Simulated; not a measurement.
# Sr2Ga2H2Si2, a composed functional: a self-consistent calculation at fixed positions

Program: an electronic-structure code (development build), plane waves with its own PAW datasets. The cell is strained, with displaced atoms. It was generated, and needn't be a real material.

## Input

Lengths are in Å, energies in eV and positions fractional. Keys for the starting density, mixing and convergence are left out.

```yaml
crystal:
  lattice:
    - [6.467899, 3.548608, -0.203935]
    - [-2.183812, 3.596837, -0.002473]
    - [-0.120319, -0.072877, 5.084123]
  atoms:
    - { symbol: Sr, position: [0.994904, 0.039124, 0.98037] }
    - { symbol: Sr, position: [0.484477, 0.452072, 0.983184] }
    - { symbol: Ga, position: [0.349307, 0.978085, 0.494934] }
    - { symbol: Ga, position: [0.835482, 0.489521, 0.587278] }
    - { symbol: H, position: [0.327937, 0.036055, 0.927583] }
    - { symbol: H, position: [0.840739, 0.517907, 0.88374] }
    - { symbol: Si, position: [0.179624, 0.472354, 0.432711] }
    - { symbol: Si, position: [0.688619, 0.995773, 0.461682] }
kpoints:
  mp_grid: { grid: [2, 3, 2], shift: [0, 0, 0] }
magnetization:
  spin_polarized: false
scf:
  occupations: { method: cold, width: 0.0128 }
hamiltonian:
  pseudopotentials: { kind: paw }
  xc:
    exchange: pbe
    correlation: pbe
    exx: { coeff: 0.38, omega: 0.164 }
basis:
  ecutwfc: 420
```

## Result

The hybrid ran on the mesh above. Its free energy and density were then corrected to a 3×4×4 mesh, by adding the change that a PBE run showed between the two meshes.

- Free energy: -15971.4360 eV per cell, -1996.4295 eV per atom (its zero depends on the PAW datasets)
- Valence electrons: 56
- k-points at the start of the run: 8
- Spin: not polarised

Electrons near each atom are the smooth valence density's integral over a sphere (radii in Å: Sr 1.40, Ga 1.40, H 0.66, Si 1.40). The spheres may overlap, only waves up to 11 Å⁻¹ are summed, and the values aren't ionic charges.

| Atom | Electrons |
|---|---|
| Sr 1 | 8.03 |
| Sr 2 | 8.03 |
| Ga 3 | 12.05 |
| Ga 4 | 12.37 |
| H 5 | 0.66 |
| H 6 | 0.75 |
| Si 7 | 3.28 |
| Si 8 | 3.34 |

Long-wave Fourier components of the smooth valence density, as its integral over the cell times exp(-iG·r), in electrons:

| h k l | d, Å | Re | Im |
|---|---|---|---|
| 1 0 0 | 7.362 | -0.61 | 0.01 |
| 0 0 1 | 5.078 | -9.91 | 6.39 |
| 1 0 -1 | 4.293 | 6.95 | -3.04 |
| 0 1 0 | 4.204 | 0.08 | -3.14 |
| 1 0 1 | 4.076 | -3.87 | 3.04 |
| 1 -1 0 | 3.722 | -3.33 | -13.2 |
| 2 0 0 | 3.681 | -0.01 | 18.6 |
| 1 1 0 | 3.583 | -1.43 | -14.9 |
| 0 1 -1 | 3.243 | -1.77 | 1.68 |
| 0 1 1 | 3.233 | -0.56 | -8.43 |
| 2 0 -1 | 3.062 | 22.2 | -10.7 |
| 1 -1 -1 | 3.039 | 14.8 | 11.7 |
| 1 1 -1 | 2.969 | 11.3 | 14.1 |
| 1 -1 1 | 2.966 | 24.6 | 8.65 |

This state isn't known to be the ground state.
